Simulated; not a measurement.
# S2Lu3Al2Ge2, a composed functional: a self-consistent calculation at fixed positions

Program: an electronic-structure code (development build), plane waves with its own PAW datasets. The cell is a stack of two films. It was generated, and needn't be a real material.

## Input

Lengths are in Å, energies in eV and positions fractional. Keys for the starting density, mixing and convergence are left out.

```yaml
crystal:
  lattice:
    - [3.987445, 0.009734, -0.029776]
    - [-1.985292, 3.509988, 0.036152]
    - [-0.102765, 0.084743, 14.051452]
  atoms:
    - { symbol: S, position: [0.596205, 0.922569, 0.051114] }
    - { symbol: S, position: [0.260442, 0.264658, 0.254908] }
    - { symbol: Lu, position: [0.943389, 0.597509, 0.153268] }
    - { symbol: Lu, position: [0.599572, 0.92837, 0.354849] }
    - { symbol: Al, position: [0.433033, 0.118394, 0.848459] }
    - { symbol: Al, position: [0.777025, 0.790439, 0.696794] }
    - { symbol: Lu, position: [0.111563, 0.466103, 0.509167] }
    - { symbol: Ge, position: [0.441057, 0.103373, 0.642463] }
    - { symbol: Ge, position: [0.772774, 0.783794, 0.90473] }
kpoints:
  mp_grid: { grid: [5, 5, 2], shift: [0.5, 0.0, 0.0] }
magnetization:
  spin_polarized: false
scf:
  occupations: { method: gaussian, width: 0.2639 }
  lower_state_search: "off"
hamiltonian:
  pseudopotentials: { kind: paw }
  xc: { exchange: b88, correlation: lda }
basis:
  ecutwfc: 420
```

## Result

- Free energy: -56187.1666 eV per cell, -6243.0185 eV per atom (its zero depends on the PAW datasets)
- Energy extrapolated to zero smearing: -56187.0821 eV per cell
- Valence electrons: 121
- k-points at the start of the run: 26
- Spin: not polarised

Electrons near each atom are the smooth valence density's integral over a sphere (radii in Å: S 1.32, Lu 1.40, Al 1.40, Ge 1.40). The spheres may overlap, only waves up to 11 Å⁻¹ are summed, and the values aren't ionic charges.

| Atom | Electrons |
|---|---|
| S 1 | 5.50 |
| S 2 | 5.59 |
| Lu 3 | 22.90 |
| Lu 4 | 23.00 |
| Al 5 | 2.17 |
| Al 6 | 2.20 |
| Lu 7 | 22.90 |
| Ge 8 | 13.31 |
| Ge 9 | 13.22 |

Long-wave Fourier components of the smooth valence density, as its integral over the cell times exp(-iG·r), in electrons:

| h k l | d, Å | Re | Im |
|---|---|---|---|
| 0 0 1 | 14.050 | -16.7 | -22.2 |
| 0 0 2 | 7.025 | 7.57 | -4.47 |
| 0 0 3 | 4.683 | -11.0 | 7.14 |
| 0 1 0 | 3.515 | -2.42 | 17.3 |
| 0 0 4 | 3.512 | -26.1 | 7.30 |
| 1 0 0 | 3.475 | 4.57 | 11.0 |
| 1 -1 0 | 3.461 | -23.4 | 9.76 |
| 0 1 1 | 3.419 | 10.2 | 24.4 |
| 0 1 -1 | 3.400 | -12.6 | 12.2 |
| 1 0 -1 | 3.379 | 0.82 | 28.7 |
| 1 -1 -1 | 3.375 | 13.0 | -38.6 |
| 1 0 1 | 3.368 | 17.7 | 13.2 |
| 1 -1 1 | 3.346 | 28.0 | -10.3 |
| 0 1 2 | 3.159 | -26.6 | 23.2 |

This state isn't known to be the ground state.
